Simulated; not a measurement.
# Ni2SPd2, PBE0: a self-consistent calculation at fixed positions

Program: an electronic-structure code (development build), plane waves with its own PAW datasets. The cell is a known structure type with other elements put in, at an estimated volume. It was generated, and needn't be a real material.

## Input

Lengths are in Å, energies in eV and positions fractional. Keys for the starting density, mixing and convergence are left out.

```yaml
crystal:
  lattice:
    - [1.800242, 3.118109, 0.0]
    - [-1.800242, 3.118109, 0.0]
    - [0.0, 0.0, 6.403969]
  atoms:
    - { symbol: Ni, position: [0.6667, 0.6666, 0.2793], spin: 2.0 }
    - { symbol: Ni, position: [0.3333, 0.3334, 0.7207], spin: -2.0 }
    - { symbol: S, position: [0.0, 0.0, 0.0] }
    - { symbol: Pd, position: [0.6667, 0.6666, 0.6287], spin: 1.0 }
    - { symbol: Pd, position: [0.3333, 0.3334, 0.3713], spin: -1.0 }
kpoints:
  mp_grid: { grid: [6, 6, 3], shift: [0, 0, 0] }
magnetization:
  spin_polarized: true
scf:
  occupations: { method: cold, width: 0.0484 }
hamiltonian:
  pseudopotentials: { kind: paw }
  xc: pbe0
basis:
  ecutwfc: 420
```

## Result

- Free energy: -26523.0030 eV per cell, -5304.6006 eV per atom (its zero depends on the PAW datasets)
- Energy extrapolated to zero smearing: -26523.0030 eV per cell
- Valence electrons: 78
- k-points at the start of the run: 34
- Spin: collinear
- Total spin moment of the cell: about 0.0 μB

Electrons near each atom are the smooth valence density's integral over a sphere (radii in Å: Ni 1.38, S 1.32, Pd 1.40). The spheres may overlap, only waves up to 11 Å⁻¹ are summed, and the values aren't ionic charges. The spin moments are the program's own, from other spheres that don't overlap.

| Atom | Electrons | Spin moment, μB |
|---|---|---|
| Ni 1 | 18.37 | 1.38 |
| Ni 2 | 18.37 | -1.38 |
| S 3 | 5.15 | 0.00 |
| Pd 4 | 18.10 | -0.23 |
| Pd 5 | 18.10 | 0.23 |

Long-wave Fourier components of the smooth valence density, as its integral over the cell times exp(-iG·r), in electrons:

| h k l | d, Å | Re | Im |
|---|---|---|---|
| 0 0 1 | 6.404 | -23.5 | 0.00 |
| 0 0 2 | 3.202 | -24.0 | 0.00 |
| 0 1 0 | 3.118 | -23.1 | 0.00 |
| 1 1 0 | 3.118 | -23.0 | 0.00 |
| 1 0 0 | 3.118 | -23.0 | 0.00 |
| 0 1 1 | 2.804 | 20.8 | 0.00 |
| 0 1 -1 | 2.804 | 3.92 | 0.00 |
| 1 0 1 | 2.804 | 20.8 | 0.00 |
| 1 0 -1 | 2.804 | 3.90 | 0.00 |
| 1 1 1 | 2.804 | 3.90 | 0.00 |
| 1 1 -1 | 2.804 | 20.8 | 0.00 |
| 0 1 2 | 2.234 | 20.0 | 0.00 |
| 0 1 -2 | 2.234 | 4.42 | 0.00 |
| 1 0 2 | 2.234 | 20.0 | 0.00 |

This state isn't known to be the ground state.
